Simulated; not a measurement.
# PbTiO3, HSE06: a self-consistent calculation at fixed positions

Program: an electronic-structure code (development build), plane waves with its own PAW datasets. The cell matches entry 9011190 of the Crystallography Open Database, at 1.031 times its volume per atom.

## Input

Lengths are in Å, energies in eV and positions fractional. Keys for the starting density, mixing and convergence are left out.

```yaml
crystal:
  lattice:
    - [3.93492198, 0.0, 0.0]
    - [0.0, 3.93492198, 0.0]
    - [0.0, 0.0, 4.21375085]
  atoms:
    - { symbol: Pb, position: [0.0, 0.0, 0.0] }
    - { symbol: Ti, position: [0.5, 0.5, 0.54] }
    - { symbol: O, position: [0.5, 0.5, 0.118] }
    - { symbol: O, position: [0.5, 0.0, 0.621] }
    - { symbol: O, position: [0.0, 0.5, 0.621] }
kpoints:
  mp_grid: { grid: [2, 2, 2], shift: [0, 0, 0] }
magnetization:
  spin_polarized: false
scf:
  occupations: { method: fermi_dirac }
hamiltonian:
  pseudopotentials: { kind: paw }
  xc: hse06
basis:
  ecutwfc: 420
```

## Result

The hybrid ran on the mesh above. Its free energy and density were then corrected to a 5×5×4 mesh, by adding the change that a PBE run showed between the two meshes.

- Free energy: -16114.8966 eV per cell, -3222.9793 eV per atom (its zero depends on the PAW datasets)
- Valence electrons: 44
- k-points at the start of the run: 6
- Spin: not polarised

Electrons near each atom are the smooth valence density's integral over a sphere (radii in Å: Pb 1.40, Ti 1.40, O 0.95). The spheres may overlap, only waves up to 11 Å⁻¹ are summed, and the values aren't ionic charges.

| Atom | Electrons |
|---|---|
| Pb 1 | 11.78 |
| Ti 2 | 11.80 |
| O 3 | 5.72 |
| O 4 | 5.73 |
| O 5 | 5.73 |

Long-wave Fourier components of the smooth valence density, as its integral over the cell times exp(-iG·r), in electrons:

| h k l | d, Å | Re | Im |
|---|---|---|---|
| 0 0 1 | 4.214 | -2.55 | 5.82 |
| 0 1 0 | 3.935 | -4.29 | 0.00 |
| 1 0 0 | 3.935 | -4.29 | 0.00 |
| 0 1 1 | 2.876 | 10.5 | 1.26 |
| 0 1 -1 | 2.876 | 10.5 | -1.26 |
| 1 0 1 | 2.876 | 10.5 | 1.26 |
| 1 0 -1 | 2.876 | 10.5 | -1.26 |
| 1 1 0 | 2.782 | 9.22 | 0.00 |
| 1 -1 0 | 2.782 | 9.22 | 0.00 |
| 1 1 1 | 2.322 | 8.01 | -6.18 |
| 1 1 -1 | 2.322 | 8.01 | 6.18 |
| 1 -1 1 | 2.322 | 8.01 | -6.18 |
| 1 -1 -1 | 2.322 | 8.01 | 6.18 |
| 0 0 2 | 2.107 | 9.71 | -12.2 |

This state isn't known to be the ground state.
